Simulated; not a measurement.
# In2Ag2Te4, a composed functional: a self-consistent calculation at fixed positions

Program: an electronic-structure code (development build), plane waves with its own PAW datasets. The cell is a known structure type with other elements put in, then strained and with its atoms displaced. It was generated, and needn't be a real material.

## Input

Lengths are in Å, energies in eV and positions fractional. Keys for the starting density, mixing and convergence are left out.

```yaml
crystal:
  lattice:
    - [0.03788, 6.384432, 0.014099]
    - [6.554708, 0.03788, 0.072933]
    - [3.227775, 3.19791, -6.039969]
  atoms:
    - { symbol: In, position: [0.514685, 0.451858, 0.040166] }
    - { symbol: In, position: [0.262342, 0.749072, 0.489537] }
    - { symbol: Ag, position: [0.014097, 0.959764, 0.0163] }
    - { symbol: Ag, position: [0.732108, 0.259339, 0.506389] }
    - { symbol: Te, position: [0.341871, 0.394246, 0.75174] }
    - { symbol: Te, position: [0.624083, 0.128399, 0.239135] }
    - { symbol: Te, position: [0.88019, 0.906892, 0.726658] }
    - { symbol: Te, position: [0.13883, 0.689894, 0.227741] }
kpoints:
  mp_grid: { grid: [2, 2, 2], shift: [0, 0, 0] }
magnetization:
  spin_polarized: false
scf:
  occupations: { method: fermi_dirac, width: 0.0537 }
hamiltonian:
  pseudopotentials: { kind: paw }
  xc:
    exchange: hjs_pbesol
    correlation: pbesol
    exx: { coeff: 0.209, omega: 0.258 }
basis:
  ecutwfc: 420
```

## Result

The hybrid ran on the mesh above. Its free energy and density were then corrected to a 3×3×3 mesh, by adding the change that a PBEsol run showed between the two meshes.

- Free energy: -53861.9371 eV per cell, -6732.7421 eV per atom (its zero depends on the PAW datasets)
- Valence electrons: 128
- k-points at the start of the run: 8
- Spin: not polarised

Electrons near each atom are the smooth valence density's integral over a sphere (radii in Å: In 1.40, Ag 1.40, Te 1.40). The spheres may overlap, only waves up to 11 Å⁻¹ are summed, and the values aren't ionic charges.

| Atom | Electrons |
|---|---|
| In 1 | 11.55 |
| In 2 | 11.64 |
| Ag 3 | 18.37 |
| Ag 4 | 18.04 |
| Te 5 | 14.21 |
| Te 6 | 14.38 |
| Te 7 | 14.15 |
| Te 8 | 14.44 |

Long-wave Fourier components of the smooth valence density, as its integral over the cell times exp(-iG·r), in electrons:

| h k l | d, Å | Re | Im |
|---|---|---|---|
| 0 0 1 | 6.082 | 0.55 | -4.42 |
| 0 1 0 | 5.824 | 9.93 | -2.99 |
| 0 1 1 | 5.716 | 10.1 | 3.96 |
| 1 0 0 | 5.663 | 4.84 | 2.47 |
| 1 0 1 | 5.643 | 8.05 | -4.44 |
| 1 1 1 | 4.600 | -0.81 | -3.16 |
| 1 -1 0 | 4.546 | -1.67 | -9.09 |
| 1 1 0 | 3.702 | 52.9 | 46.8 |
| 1 -1 1 | 3.664 | 30.0 | 32.0 |
| 1 1 2 | 3.636 | 45.8 | -46.2 |
| 1 -1 -1 | 3.620 | 50.2 | -45.6 |
| 0 1 -1 | 3.483 | 1.44 | 8.92 |
| 1 0 -1 | 3.429 | 7.00 | -10.9 |
| 1 0 2 | 3.416 | 6.70 | 5.37 |

This state isn't known to be the ground state.
